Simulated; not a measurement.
# MoS, r2SCAN: a self-consistent calculation at fixed positions

Program: an electronic-structure code (development build), plane waves with its own PAW datasets. The cell is a known structure type with other elements put in, then strained and with its atoms displaced. It was generated, and needn't be a real material.

## Input

Lengths are in Å, energies in eV and positions fractional. Keys for the starting density, mixing and convergence are left out.

```yaml
crystal:
  lattice:
    - [-0.022283, 2.747154, 2.717859]
    - [2.828332, -0.086999, 2.782575]
    - [2.718563, 2.702101, 0.02277]
  atoms:
    - { symbol: Mo, position: [0.948228, 0.022843, 0.002653] }
    - { symbol: S, position: [0.252691, 0.179692, 0.300308] }
kpoints:
  mp_grid: { grid: [6, 6, 6], shift: [0.0, 0.0, 0.5] }
magnetization:
  spin_polarized: false
scf:
  occupations: { method: fermi_dirac }
  lower_state_search: "off"
hamiltonian:
  pseudopotentials: { kind: paw }
  xc: r2scan
basis:
  ecutwfc: 500
```

## Result

- Free energy: -5872.9067 eV per cell, -2936.4533 eV per atom (its zero depends on the PAW datasets)
- Energy extrapolated to zero smearing: -5872.8731 eV per cell
- Valence electrons: 20
- k-points at the start of the run: 108
- Spin: not polarised

Electrons near each atom are the smooth valence density's integral over a sphere (radii in Å: Mo 1.40, S 1.32). The spheres may overlap, only waves up to 11 Å⁻¹ are summed, and the values aren't ionic charges.

| Atom | Electrons |
|---|---|
| Mo 1 | 12.79 |
| S 2 | 5.81 |

Long-wave Fourier components of the smooth valence density, as its integral over the cell times exp(-iG·r), in electrons:

| h k l | d, Å | Re | Im |
|---|---|---|---|
| 0 1 0 | 3.291 | 9.61 | -3.97 |
| 1 0 0 | 3.190 | 7.65 | -0.27 |
| 1 1 1 | 3.157 | 7.66 | 4.15 |
| 0 0 1 | 3.123 | 7.11 | -2.76 |
| 0 1 1 | 2.781 | 4.80 | -1.46 |
| 1 0 1 | 2.766 | 4.64 | 2.96 |
| 1 1 0 | 2.738 | 4.91 | 0.32 |
| 1 -1 0 | 2.009 | 4.73 | 1.62 |
| 1 2 1 | 1.982 | 5.08 | 0.53 |
| 0 1 -1 | 1.960 | 4.75 | 0.00 |
| 2 1 1 | 1.932 | 4.23 | 1.97 |
| 1 0 -1 | 1.921 | 4.31 | 1.52 |
| 1 1 2 | 1.916 | 4.56 | 0.45 |
| 0 2 1 | 1.713 | 2.90 | -0.78 |

This state isn't known to be the ground state.
